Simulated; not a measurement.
# Ga6Nb2, LDA with spin-orbit coupling: a self-consistent calculation at fixed positions

Program: an electronic-structure code (development build), plane waves with its own PAW datasets. The cell is strained, with displaced atoms. It was generated, and needn't be a real material.

## Input

Lengths are in Å, energies in eV and positions fractional. Keys for the starting density, mixing and convergence are left out.

```yaml
crystal:
  lattice:
    - [-1.960021, 5.753656, 4.539261]
    - [3.885107, 0.017807, -0.038499]
    - [1.995635, 1.861101, -4.449515]
  atoms:
    - { symbol: Ga, position: [0.259173, 0.481575, 0.289481] }
    - { symbol: Ga, position: [0.736771, 0.466188, 0.76694] }
    - { symbol: Ga, position: [0.356167, 0.20229, 0.87331] }
    - { symbol: Ga, position: [0.921641, 0.242113, 0.433615] }
    - { symbol: Ga, position: [0.107275, 0.65678, 0.644139] }
    - { symbol: Ga, position: [0.63088, 0.839398, 0.143995] }
    - { symbol: Nb, position: [0.987281, 0.01253, 0.931118], spin: 1, spin_axis: [0.38233, 0.35656, -0.85246] }
    - { symbol: Nb, position: [0.556488, 0.077441, 0.519353], spin: 1, spin_axis: [0.38233, 0.35656, -0.85246] }
kpoints:
  mp_grid: { grid: [3, 5, 4], shift: [0.5, 0.5, 0.5] }
magnetization:
  noncollinear: true
  spin_orbit: true
scf:
  occupations: { method: fermi_dirac }
hamiltonian:
  pseudopotentials: { kind: paw_fr }
  xc: lda
basis:
  ecutwfc: 420
```

## Result

- Free energy: -31128.6906 eV per cell, -3891.0863 eV per atom (its zero depends on the PAW datasets)
- Energy extrapolated to zero smearing: -31128.6385 eV per cell
- Valence electrons: 104
- k-points at the start of the run: 60
- Spin: spinor wavefunctions, with every site's spin moment under 0.01 μB

Electrons near each atom are the smooth valence density's integral over a sphere (radii in Å: Ga 1.40, Nb 1.40). The spheres may overlap, only waves up to 11 Å⁻¹ are summed, and the values aren't ionic charges.

| Atom | Electrons |
|---|---|
| Ga 1 | 12.03 |
| Ga 2 | 12.62 |
| Ga 3 | 12.15 |
| Ga 4 | 12.57 |
| Ga 5 | 12.44 |
| Ga 6 | 12.18 |
| Nb 7 | 11.58 |
| Nb 8 | 11.48 |

Long-wave Fourier components of the smooth valence density, as its integral over the cell times exp(-iG·r), in electrons:

| h k l | d, Å | Re | Im |
|---|---|---|---|
| 1 0 0 | 7.060 | 3.34 | 2.47 |
| 0 0 1 | 4.628 | -4.69 | 8.99 |
| 1 0 -1 | 4.451 | -3.49 | -6.83 |
| 1 -1 -1 | 3.587 | -8.30 | -3.09 |
| 0 1 0 | 3.534 | -1.18 | -10.4 |
| 2 0 0 | 3.530 | -0.96 | -6.15 |
| 1 0 1 | 3.471 | -8.47 | 5.50 |
| 0 1 1 | 3.414 | 14.1 | 3.23 |
| 1 -1 0 | 3.366 | -4.95 | 7.29 |
| 2 0 -1 | 3.255 | -4.84 | 2.42 |
| 2 -1 -1 | 3.018 | 5.11 | -5.99 |
| 1 1 0 | 2.989 | -7.51 | 8.28 |
| 1 1 1 | 2.732 | -2.76 | -0.11 |
| 2 -1 0 | 2.706 | -2.47 | 2.43 |

This state isn't known to be the ground state.
